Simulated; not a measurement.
# Ir3Rh3As3, PBE: a self-consistent calculation at fixed positions

Program: an electronic-structure code (development build), plane waves with its own PAW datasets. The cell is a known structure type with other elements put in, then strained and with its atoms displaced. It was generated, and needn't be a real material.

## Input

Lengths are in Å, energies in eV and positions fractional. Keys for the starting density, mixing and convergence are left out.

```yaml
crystal:
  lattice:
    - [6.912811, -0.094578, 0.162144]
    - [-3.538312, 5.586079, 0.042526]
    - [0.089938, 0.079163, 3.620316]
  atoms:
    - { symbol: Ir, position: [0.579957, 0.023196, 0.524521] }
    - { symbol: Ir, position: [0.412959, 0.450644, 0.558507] }
    - { symbol: Ir, position: [0.01764, 0.587542, 0.415493] }
    - { symbol: Rh, position: [0.284212, 0.009499, 0.04972] }
    - { symbol: Rh, position: [0.716467, 0.779684, 0.945377] }
    - { symbol: Rh, position: [0.994094, 0.219973, 0.960435] }
    - { symbol: As, position: [0.988304, 0.01335, 0.449208] }
    - { symbol: As, position: [0.373894, 0.669008, 0.970033] }
    - { symbol: As, position: [0.704278, 0.339647, 0.960211] }
kpoints:
  mp_grid: { grid: [3, 3, 5], shift: [0.5, 0.0, 0.0] }
magnetization:
  spin_polarized: false
scf:
  occupations: { method: fermi_dirac }
  lower_state_search: "off"
hamiltonian:
  pseudopotentials: { kind: paw }
  xc: pbe
basis:
  ecutwfc: 420
```

## Result

- Free energy: -69579.0632 eV per cell, -7731.0070 eV per atom (its zero depends on the PAW datasets)
- Energy extrapolated to zero smearing: -69578.9226 eV per cell
- Valence electrons: 147
- k-points at the start of the run: 23
- Spin: not polarised

Electrons near each atom are the smooth valence density's integral over a sphere (radii in Å: Ir 1.40, Rh 1.40, As 1.40). The spheres may overlap, only waves up to 11 Å⁻¹ are summed, and the values aren't ionic charges.

| Atom | Electrons |
|---|---|
| Ir 1 | 16.07 |
| Ir 2 | 16.12 |
| Ir 3 | 15.82 |
| Rh 4 | 16.36 |
| Rh 5 | 16.97 |
| Rh 6 | 16.79 |
| As 7 | 14.83 |
| As 8 | 15.26 |
| As 9 | 14.39 |

Long-wave Fourier components of the smooth valence density, as its integral over the cell times exp(-iG·r), in electrons:

| h k l | d, Å | Re | Im |
|---|---|---|---|
| 1 -1 0 | 5.938 | 1.62 | 13.0 |
| 1 0 0 | 5.780 | -2.03 | 2.60 |
| 0 1 0 | 5.533 | 8.10 | -0.55 |
| 0 0 1 | 3.614 | 13.8 | 4.84 |
| 2 -1 0 | 3.452 | 2.17 | -1.45 |
| 1 -2 0 | 3.295 | 9.99 | -6.66 |
| 1 1 0 | 3.213 | 8.77 | -7.02 |
| 1 0 1 | 3.158 | -12.4 | -9.57 |
| 1 -1 1 | 3.113 | -11.7 | 8.79 |
| 0 1 1 | 3.091 | 4.29 | -5.14 |
| 1 -1 -1 | 3.063 | 9.31 | -2.91 |
| 1 0 -1 | 2.979 | 2.05 | 15.0 |
| 2 -2 0 | 2.969 | 9.41 | 27.5 |
| 0 1 -1 | 2.965 | -1.99 | 5.13 |

This state isn't known to be the ground state.
